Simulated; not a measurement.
# Si2Cu2Lu2, r2SCAN +U with spin-orbit coupling: a self-consistent calculation at fixed positions

Program: an electronic-structure code (development build), plane waves with its own PAW datasets. The cell matches entry 1542222 of the Crystallography Open Database, at 1.007 times its volume per atom.

## Input

Lengths are in Å, energies in eV and positions fractional. Keys for the starting density, mixing and convergence are left out.

```yaml
crystal:
  lattice:
    - [2.069539, 3.584542, 0.0]
    - [-2.069539, 3.584542, 0.0]
    - [0.0, 0.0, 7.055476]
  atoms:
    - { symbol: Si, position: [0.3333, 0.3334, 0.75] }
    - { symbol: Si, position: [0.6666, 0.6667, 0.25] }
    - { symbol: Cu, position: [0.3333, 0.3334, 0.25], spin: 1, spin_axis: [0.0, 0.0, 1.0] }
    - { symbol: Cu, position: [0.6666, 0.6667, 0.75], spin: 1, spin_axis: [0.0, 0.0, 1.0] }
    - { symbol: Lu, position: [0.0, 0.0, 0.0] }
    - { symbol: Lu, position: [0.0, 0.0, 0.5] }
kpoints:
  mp_grid: { grid: [5, 5, 3], shift: [0.0, 0.0, 0.5] }
magnetization:
  noncollinear: true
  spin_orbit: true
scf:
  occupations: { method: fermi_dirac }
hamiltonian:
  pseudopotentials: { kind: paw_fr }
  xc: r2scan
  hubbard:
    projectors: all-electron-ortho-atomic
    sites: [{ species: Cu, l: d, u_eff: 1.08 }]
basis:
  ecutwfc: 500
```

## Result

- Free energy: -43978.4208 eV per cell, -7329.7368 eV per atom (its zero depends on the PAW datasets)
- Energy extrapolated to zero smearing: -43978.3878 eV per cell
- Valence electrons: 96
- k-points at the start of the run: 30
- Spin: spinor wavefunctions, with every site's spin moment under 0.01 μB

Electrons near each atom are the smooth valence density's integral over a sphere (radii in Å: Si 1.40, Cu 1.40, Lu 1.40). The spheres may overlap, only waves up to 11 Å⁻¹ are summed, and the values aren't ionic charges.

| Atom | Electrons |
|---|---|
| Si 1 | 3.52 |
| Si 2 | 3.52 |
| Cu 3 | 18.89 |
| Cu 4 | 18.89 |
| Lu 5 | 22.87 |
| Lu 6 | 22.87 |

Eigenvalues of the Hubbard occupation matrices (spin and orbital together):

- Cu 3 3d: 0.96 0.96 0.96 0.96 0.98 0.98 0.98 0.98 0.98 0.98
- Cu 4 3d: 0.96 0.96 0.96 0.96 0.98 0.98 0.98 0.98 0.98 0.98

Long-wave Fourier components of the smooth valence density, as its integral over the cell times exp(-iG·r), in electrons:

| h k l | d, Å | Re | Im |
|---|---|---|---|
| 0 1 0 | 3.584 | 20.3 | 0.01 |
| 1 0 0 | 3.584 | 20.3 | -0.01 |
| 1 1 0 | 3.584 | 20.3 | 0.00 |
| 0 0 2 | 3.528 | 2.95 | 0.00 |
| 0 1 1 | 3.196 | -23.7 | 0.01 |
| 0 1 -1 | 3.196 | 23.7 | -0.01 |
| 1 0 1 | 3.196 | -23.7 | -0.01 |
| 1 0 -1 | 3.196 | 23.7 | 0.01 |
| 1 1 1 | 3.196 | 23.7 | 0.00 |
| 1 1 -1 | 3.196 | -23.7 | 0.00 |
| 0 1 2 | 2.514 | 44.4 | 0.00 |
| 0 1 -2 | 2.514 | 44.4 | 0.00 |
| 1 0 2 | 2.514 | 44.4 | 0.00 |
| 1 0 -2 | 2.514 | 44.4 | 0.00 |

This state isn't known to be the ground state.
